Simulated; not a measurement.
# Pd4Sb8, PBE: a self-consistent calculation at fixed positions

Program: an electronic-structure code (development build), plane waves with its own PAW datasets. The cell matches entry 5910112 of the Crystallography Open Database, at 1.048 times its volume per atom.

## Input

Lengths are in Å, energies in eV and positions fractional. Keys for the starting density, mixing and convergence are left out.

```yaml
crystal:
  lattice:
    - [6.531631, 0.0, 0.0]
    - [0.0, 6.531631, 0.0]
    - [0.0, 0.0, 6.531631]
  atoms:
    - { symbol: Pd, position: [0.0, 0.0, 0.0] }
    - { symbol: Pd, position: [0.5, 0.0, 0.5] }
    - { symbol: Pd, position: [0.5, 0.5, 0.0] }
    - { symbol: Pd, position: [0.0, 0.5, 0.5] }
    - { symbol: Sb, position: [0.384, 0.384, 0.384] }
    - { symbol: Sb, position: [0.116, 0.616, 0.884] }
    - { symbol: Sb, position: [0.884, 0.116, 0.616] }
    - { symbol: Sb, position: [0.616, 0.884, 0.116] }
    - { symbol: Sb, position: [0.616, 0.616, 0.616] }
    - { symbol: Sb, position: [0.884, 0.384, 0.116] }
    - { symbol: Sb, position: [0.116, 0.884, 0.384] }
    - { symbol: Sb, position: [0.384, 0.116, 0.884] }
kpoints:
  mp_grid: { grid: [3, 3, 3], shift: [0.5, 0.5, 0.5] }
magnetization:
  spin_polarized: false
scf:
  occupations: { method: fermi_dirac }
  lower_state_search: "off"
hamiltonian:
  pseudopotentials: { kind: paw }
  xc: pbe
basis:
  ecutwfc: 420
```

## Result

- Free energy: -79770.5379 eV per cell, -6647.5448 eV per atom (its zero depends on the PAW datasets)
- Energy extrapolated to zero smearing: -79770.4817 eV per cell
- Valence electrons: 192
- k-points at the start of the run: 4
- Spin: not polarised

Electrons near each atom are the smooth valence density's integral over a sphere (radii in Å: Pd 1.40, Sb 1.40). The spheres may overlap, only waves up to 11 Å⁻¹ are summed, and the values aren't ionic charges.

| Atom | Electrons |
|---|---|
| Pd 1 | 17.41 |
| Pd 2 | 17.41 |
| Pd 3 | 17.41 |
| Pd 4 | 17.41 |
| Sb 5 | 13.16 |
| Sb 6 | 13.16 |
| Sb 7 | 13.16 |
| Sb 8 | 13.16 |
| Sb 9 | 13.16 |
| Sb 10 | 13.16 |
| Sb 11 | 13.16 |
| Sb 12 | 13.16 |

Long-wave Fourier components of the smooth valence density, as its integral over the cell times exp(-iG·r), in electrons:

| h k l | d, Å | Re | Im |
|---|---|---|---|
| 1 1 1 | 3.771 | 19.5 | 0.00 |
| 1 1 -1 | 3.771 | 19.5 | 0.00 |
| 1 -1 1 | 3.771 | 19.5 | 0.00 |
| 1 -1 -1 | 3.771 | 19.5 | 0.00 |
| 0 0 2 | 3.266 | 58.2 | 0.00 |
| 0 2 0 | 3.266 | 58.2 | 0.00 |
| 2 0 0 | 3.266 | 58.2 | 0.00 |
| 0 2 1 | 2.921 | 45.8 | 0.00 |
| 0 2 -1 | 2.921 | -45.8 | 0.00 |
| 1 0 2 | 2.921 | 45.8 | 0.00 |
| 1 0 -2 | 2.921 | -45.8 | 0.00 |
| 2 1 0 | 2.921 | 45.8 | 0.00 |
| 2 -1 0 | 2.921 | -45.8 | 0.00 |
| 1 1 2 | 2.667 | -31.5 | 0.00 |

This state isn't known to be the ground state.
